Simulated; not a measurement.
# Nb, PBE: a self-consistent calculation at fixed positions

Program: an electronic-structure code (development build), plane waves with its own PAW datasets. The system is an isolated atom, molecule or cluster in a periodic box.

## Input

Lengths are in Å, energies in eV and positions fractional. Keys for the starting density, mixing and convergence are left out.

```yaml
crystal:
  lattice:
    - [6.705753, 0.0, 0.0]
    - [0.0, 5.898699, 0.0]
    - [0.0, 0.0, 5.422891]
  atoms:
    - { symbol: Nb, position: [0.480564, 0.234964, 0.853852] }
kpoints:
  mp_grid: { grid: [1, 1, 1], shift: [0.0, 0.0, 0.0] }
magnetization:
  spin_polarized: false
scf:
  occupations: { method: fermi_dirac }
  lower_state_search: "off"
hamiltonian:
  pseudopotentials: { kind: paw }
  xc: pbe
basis:
  ecutwfc: 420
```

## Result

- Free energy: -4544.4859 eV per cell, -4544.4859 eV per atom (its zero depends on the PAW datasets)
- Energy extrapolated to zero smearing: -4544.2159 eV per cell
- Valence electrons: 13
- k-points at the start of the run: 1
- Spin: not polarised

Electrons near each atom are the smooth valence density's integral over a sphere (radii in Å: Nb 1.40). The spheres may overlap, only waves up to 11 Å⁻¹ are summed, and the values aren't ionic charges.

| Atom | Electrons |
|---|---|
| Nb 1 | 10.70 |

Long-wave Fourier components of the smooth valence density, as its integral over the cell times exp(-iG·r), in electrons:

| h k l | d, Å | Re | Im |
|---|---|---|---|
| 1 0 0 | 6.706 | -10.9 | -1.34 |
| 0 1 0 | 5.899 | 0.98 | -10.3 |
| 0 0 1 | 5.423 | 6.05 | 7.91 |
| 1 1 0 | 4.429 | -1.95 | 8.87 |
| 1 -1 0 | 4.429 | 0.25 | -9.08 |
| 1 0 1 | 4.217 | -4.43 | -7.55 |
| 1 0 -1 | 4.217 | -6.13 | 6.25 |
| 0 1 1 | 3.992 | 7.13 | -4.45 |
| 0 1 -1 | 3.992 | -6.17 | -5.71 |
| 1 1 1 | 3.430 | -6.80 | 3.17 |
| 1 1 -1 | 3.430 | 4.85 | 5.73 |
| 1 -1 1 | 3.430 | 6.09 | -4.39 |
| 1 -1 -1 | 3.430 | -5.84 | -4.72 |
| 2 0 0 | 3.353 | 7.40 | 1.85 |

This state isn't known to be the ground state.
